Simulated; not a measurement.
# PdN2H2, r2SCAN with spin-orbit coupling: a self-consistent calculation at fixed positions

Program: an electronic-structure code (development build), plane waves with its own PAW datasets. The cell is a known structure type with other elements put in, then strained and with its atoms displaced. It was generated, and needn't be a real material.

## Input

Lengths are in Å, energies in eV and positions fractional. Keys for the starting density, mixing and convergence are left out.

```yaml
crystal:
  lattice:
    - [3.225763, 0.014969, 0.052013]
    - [-1.599918, 2.804032, -0.044811]
    - [0.076619, -0.031986, 4.618619]
  atoms:
    - { symbol: Pd, position: [0.995271, 0.007458, 0.997983], spin: 1, spin_axis: [0.01659, -0.00692, 0.99984] }
    - { symbol: "N", position: [0.321239, 0.671265, 0.219576] }
    - { symbol: "N", position: [0.658195, 0.330448, 0.789375] }
    - { symbol: H, position: [0.333589, 0.667154, 0.450143] }
    - { symbol: H, position: [0.66734, 0.345139, 0.53656] }
kpoints:
  mp_grid: { grid: [6, 6, 4], shift: [0.0, 0.5, 0.5] }
magnetization:
  noncollinear: true
  spin_orbit: true
scf:
  occupations: { method: methfessel_paxton, width: 0.1161 }
hamiltonian:
  pseudopotentials: { kind: paw_fr }
  xc: r2scan
basis:
  ecutwfc: 500
```

## Result

- Free energy: -7778.1027 eV per cell, -1555.6205 eV per atom (its zero depends on the PAW datasets)
- Energy extrapolated to zero smearing: -7778.1027 eV per cell
- Valence electrons: 30
- k-points at the start of the run: 144
- Spin: spinor wavefunctions, with every site's spin moment under 0.01 μB

Electrons near each atom are the smooth valence density's integral over a sphere (radii in Å: Pd 1.40, N 1.02, H 0.66). The spheres may overlap, only waves up to 11 Å⁻¹ are summed, and the values aren't ionic charges.

| Atom | Electrons |
|---|---|
| Pd 1 | 17.58 |
| N 2 | 4.96 |
| N 3 | 4.90 |
| H 4 | 0.88 |
| H 5 | 0.74 |

Long-wave Fourier components of the smooth valence density, as its integral over the cell times exp(-iG·r), in electrons:

| h k l | d, Å | Re | Im |
|---|---|---|---|
| 0 0 1 | 4.617 | 15.0 | 0.06 |
| 0 1 0 | 2.811 | 7.29 | -0.45 |
| 1 0 0 | 2.809 | 7.26 | 0.11 |
| 1 -1 0 | 2.785 | 6.96 | 0.59 |
| 1 -1 1 | 2.423 | 13.9 | 1.06 |
| 1 0 1 | 2.423 | 4.39 | 0.23 |
| 0 1 -1 | 2.416 | 4.38 | -0.71 |
| 0 1 1 | 2.386 | 13.9 | -0.44 |
| 1 0 -1 | 2.377 | 13.8 | 0.49 |
| 1 -1 -1 | 2.349 | 4.33 | 0.08 |
| 0 0 2 | 2.308 | 4.96 | 0.55 |
| 1 -1 2 | 1.809 | 8.38 | 0.60 |
| 1 0 2 | 1.802 | 6.52 | 0.35 |
| 0 1 -2 | 1.796 | 6.41 | -0.44 |

This state isn't known to be the ground state.
